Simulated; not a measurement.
# Ba2FeWO6, a composed functional: a self-consistent calculation at fixed positions

Program: an electronic-structure code (development build), plane waves with its own PAW datasets. The cell is a known structure type with other elements put in, at an estimated volume. It was generated, and needn't be a real material.

## Input

Lengths are in Å, energies in eV and positions fractional. Keys for the starting density, mixing and convergence are left out.

```yaml
crystal:
  lattice:
    - [0.0, 4.073324, 4.073324]
    - [4.073324, 0.0, 4.073324]
    - [4.073324, 4.073324, 0.0]
  atoms:
    - { symbol: Ba, position: [0.25, 0.25, 0.25] }
    - { symbol: Ba, position: [0.75, 0.75, 0.75] }
    - { symbol: Fe, position: [0.5, 0.5, 0.5] }
    - { symbol: W, position: [0.0, 0.0, 0.0] }
    - { symbol: O, position: [0.7568, 0.2432, 0.2432] }
    - { symbol: O, position: [0.2432, 0.7568, 0.2432] }
    - { symbol: O, position: [0.2432, 0.7568, 0.7568] }
    - { symbol: O, position: [0.7568, 0.2432, 0.7568] }
    - { symbol: O, position: [0.2432, 0.2432, 0.7568] }
    - { symbol: O, position: [0.7568, 0.7568, 0.2432] }
kpoints:
  mp_grid: { grid: [4, 4, 4], shift: [0.0, 0.0, 0.0] }
magnetization:
  spin_polarized: false
scf:
  occupations: { method: fermi_dirac, width: 0.0389 }
  lower_state_search: "off"
hamiltonian:
  pseudopotentials: { kind: paw }
  xc: { exchange: r2scan, correlation: pbesol }
basis:
  ecutwfc: 500
```

## Result

- Free energy: -30278.7572 eV per cell, -3027.8757 eV per atom (its zero depends on the PAW datasets)
- Energy extrapolated to zero smearing: -30278.7572 eV per cell
- Valence electrons: 86
- k-points at the start of the run: 8
- Spin: not polarised

Electrons near each atom are the smooth valence density's integral over a sphere (radii in Å: Ba 1.40, Fe 1.40, W 1.40, O 0.95). The spheres may overlap, only waves up to 11 Å⁻¹ are summed, and the values aren't ionic charges.

| Atom | Electrons |
|---|---|
| Ba 1 | 7.39 |
| Ba 2 | 7.39 |
| Fe 3 | 15.64 |
| W 4 | 12.95 |
| O 5 | 5.75 |
| O 6 | 5.75 |
| O 7 | 5.75 |
| O 8 | 5.75 |
| O 9 | 5.75 |
| O 10 | 5.75 |

Long-wave Fourier components of the smooth valence density, as its integral over the cell times exp(-iG·r), in electrons:

| h k l | d, Å | Re | Im |
|---|---|---|---|
| 0 0 1 | 4.704 | -2.05 | 0.00 |
| 0 1 0 | 4.704 | -2.05 | 0.00 |
| 1 0 0 | 4.704 | -2.05 | 0.00 |
| 1 1 1 | 4.704 | -2.05 | 0.00 |
| 0 1 1 | 4.073 | 22.1 | 0.00 |
| 1 0 1 | 4.073 | 22.1 | 0.00 |
| 1 1 0 | 4.073 | 22.1 | 0.00 |
| 0 1 -1 | 2.880 | 15.4 | 0.00 |
| 1 0 -1 | 2.880 | 15.4 | 0.00 |
| 1 1 2 | 2.880 | 15.4 | 0.00 |
| 1 2 1 | 2.880 | 15.4 | 0.00 |
| 1 -1 0 | 2.880 | 15.4 | 0.00 |
| 2 1 1 | 2.880 | 15.4 | 0.00 |
| 1 1 -1 | 2.456 | -4.85 | 0.00 |

This state isn't known to be the ground state.
